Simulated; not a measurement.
# WO3Ag, PBEsol +U with spin-orbit coupling: a self-consistent calculation at fixed positions

Program: an electronic-structure code (development build), plane waves with its own PAW datasets. The cell is a crystal's, with a point defect. It was generated, and needn't be a real material.

## Input

Lengths are in Å, energies in eV and positions fractional. Keys for the starting density, mixing and convergence are left out.

```yaml
crystal:
  lattice:
    - [3.767568, -0.018191, -0.030161]
    - [-0.018191, 3.836343, -0.039705]
    - [-0.030161, -0.039705, 3.836402]
  atoms:
    - { symbol: W, position: [0.498794, 0.501609, 0.511506], spin: 1, spin_axis: [-0.00786, -0.01035, 0.99992] }
    - { symbol: O, position: [0.994409, 0.999754, 0.007073] }
    - { symbol: O, position: [0.49299, 0.998134, 0.006336] }
    - { symbol: O, position: [0.005631, 0.488743, 0.011692] }
    - { symbol: Ag, position: [0.984661, 0.983627, 0.509051] }
kpoints:
  mp_grid: { grid: [5, 5, 5], shift: [0.5, 0.0, 0.0] }
magnetization:
  noncollinear: true
  spin_orbit: true
scf:
  occupations: { method: fermi_dirac, width: 0.0167 }
hamiltonian:
  pseudopotentials: { kind: paw_fr }
  xc: pbesol
  hubbard:
    projectors: all-electron-ortho-atomic
    sites: [{ species: W, l: d, u_eff: 0.72 }]
basis:
  ecutwfc: 420
```

## Result

- Free energy: -19472.3952 eV per cell, -3894.4790 eV per atom (its zero depends on the PAW datasets)
- Energy extrapolated to zero smearing: -19472.3935 eV per cell
- Valence electrons: 51
- k-points at the start of the run: 125
- Spin: spinor wavefunctions
- Total spin moment of the cell: about (2.0, 0.0, 0.1) μB

Electrons near each atom are the smooth valence density's integral over a sphere (radii in Å: W 1.40, O 0.95, Ag 1.40). The spheres may overlap, only waves up to 11 Å⁻¹ are summed, and the values aren't ionic charges. The spin moments are the program's own, under a smooth weight round each atom that overlaps its neighbours', so an atom can show some of a neighbour's spin and they needn't add up to the total.

| Atom | Electrons | Spin moment (x, y, z), μB |
|---|---|---|
| W 1 | 11.97 | 1.20, 0.00, 0.08 |
| O 2 | 5.59 | 0.10, 0.00, 0.00 |
| O 3 | 5.39 | 0.08, 0.00, 0.00 |
| O 4 | 5.39 | 0.01, 0.00, 0.00 |
| Ag 5 | 18.81 | 0.12, 0.00, 0.01 |

Eigenvalues of the Hubbard occupation matrices (spin and orbital together):

- W 1 5d: 0.16 0.16 0.18 0.28 0.36 0.46 0.57 0.75 0.81 0.83

Long-wave Fourier components of the smooth valence density, as its integral over the cell times exp(-iG·r), in electrons:

| h k l | d, Å | Re | Im |
|---|---|---|---|
| 0 1 0 | 3.836 | 10.2 | 1.32 |
| 0 0 1 | 3.835 | -8.95 | 0.71 |
| 1 0 0 | 3.767 | 10.2 | 1.10 |
| 0 1 -1 | 2.741 | -1.05 | -1.66 |
| 1 0 -1 | 2.709 | -1.08 | -1.13 |
| 1 -1 0 | 2.701 | 13.8 | 0.46 |
| 0 1 1 | 2.684 | -1.24 | -1.33 |
| 1 1 0 | 2.675 | 13.4 | 2.04 |
| 1 0 1 | 2.666 | -1.24 | -1.36 |
| 1 1 -1 | 2.221 | -17.3 | -3.15 |
| 1 -1 1 | 2.212 | -17.4 | 1.43 |
| 1 -1 -1 | 2.205 | -17.4 | -0.78 |
| 1 1 1 | 2.168 | -17.0 | -0.92 |
| 0 2 0 | 1.918 | 19.4 | 1.99 |

This state isn't known to be the ground state.
